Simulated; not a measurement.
# NiCe, PBE with spin-orbit coupling: a self-consistent calculation at fixed positions

Program: an electronic-structure code (development build), plane waves with its own PAW datasets. The cell is a crystal's, with a point defect. It was generated, and needn't be a real material.

## Input

Lengths are in Å, energies in eV and positions fractional. Keys for the starting density, mixing and convergence are left out.

```yaml
crystal:
  lattice:
    - [3.505673, 0.01441, -0.006491]
    - [0.01441, 3.487285, 0.003762]
    - [-0.006491, 0.003762, 3.509395]
  atoms:
    - { symbol: Ni, position: [0.03356, 0.017077, 0.946241], spin: 2, spin_axis: [-0.00185, 0.00107, 1.0] }
    - { symbol: Ce, position: [0.473909, 0.48943, 0.475572], spin: -1, spin_axis: [-0.00185, 0.00107, 1.0] }
kpoints:
  mp_grid: { grid: [5, 5, 5], shift: [0.5, 0.5, 0.0] }
magnetization:
  noncollinear: true
  spin_orbit: true
scf:
  occupations: { method: fermi_dirac, width: 0.0106 }
hamiltonian:
  pseudopotentials: { kind: paw_fr }
  xc: pbe
basis:
  ecutwfc: 420
```

## Result

- Free energy: -12421.9085 eV per cell, -6210.9543 eV per atom (its zero depends on the PAW datasets)
- Energy extrapolated to zero smearing: -12421.9079 eV per cell
- Valence electrons: 30
- k-points at the start of the run: 125
- Spin: spinor wavefunctions
- Total spin moment of the cell: about (0.0, 0.0, -0.5) μB

Electrons near each atom are the smooth valence density's integral over a sphere (radii in Å: Ni 1.38, Ce 1.40). The spheres may overlap, only waves up to 11 Å⁻¹ are summed, and the values aren't ionic charges. The spin moments are the program's own, under a smooth weight round each atom that overlaps its neighbours', so an atom can show some of a neighbour's spin and they needn't add up to the total.

| Atom | Electrons | Spin moment (x, y, z), μB |
|---|---|---|
| Ni 1 | 17.48 | 0.00, 0.00, -0.01 |
| Ce 2 | 9.40 | -0.03, -0.01, -0.39 |

Long-wave Fourier components of the smooth valence density, as its integral over the cell times exp(-iG·r), in electrons:

| h k l | d, Å | Re | Im |
|---|---|---|---|
| 0 0 1 | 3.509 | 8.08 | 3.98 |
| 1 0 0 | 3.506 | 8.60 | -4.04 |
| 0 1 0 | 3.487 | 8.79 | -1.96 |
| 1 0 -1 | 2.485 | 13.5 | -6.36 |
| 1 1 0 | 2.482 | 14.6 | -3.14 |
| 0 1 1 | 2.476 | 14.9 | 3.46 |
| 1 0 1 | 2.476 | 15.0 | 2.50 |
| 0 1 -1 | 2.471 | 14.0 | -5.52 |
| 1 -1 0 | 2.462 | 15.1 | -0.97 |
| 1 1 -1 | 2.028 | 6.64 | -6.55 |
| 1 1 1 | 2.026 | 8.95 | -0.43 |
| 1 -1 -1 | 2.019 | 7.82 | -4.39 |
| 1 -1 1 | 2.012 | 8.58 | 2.02 |
| 0 0 2 | 1.755 | 7.84 | 6.00 |

This state isn't known to be the ground state. An open f shell has many self-consistent states, and a run often ends in a higher one.
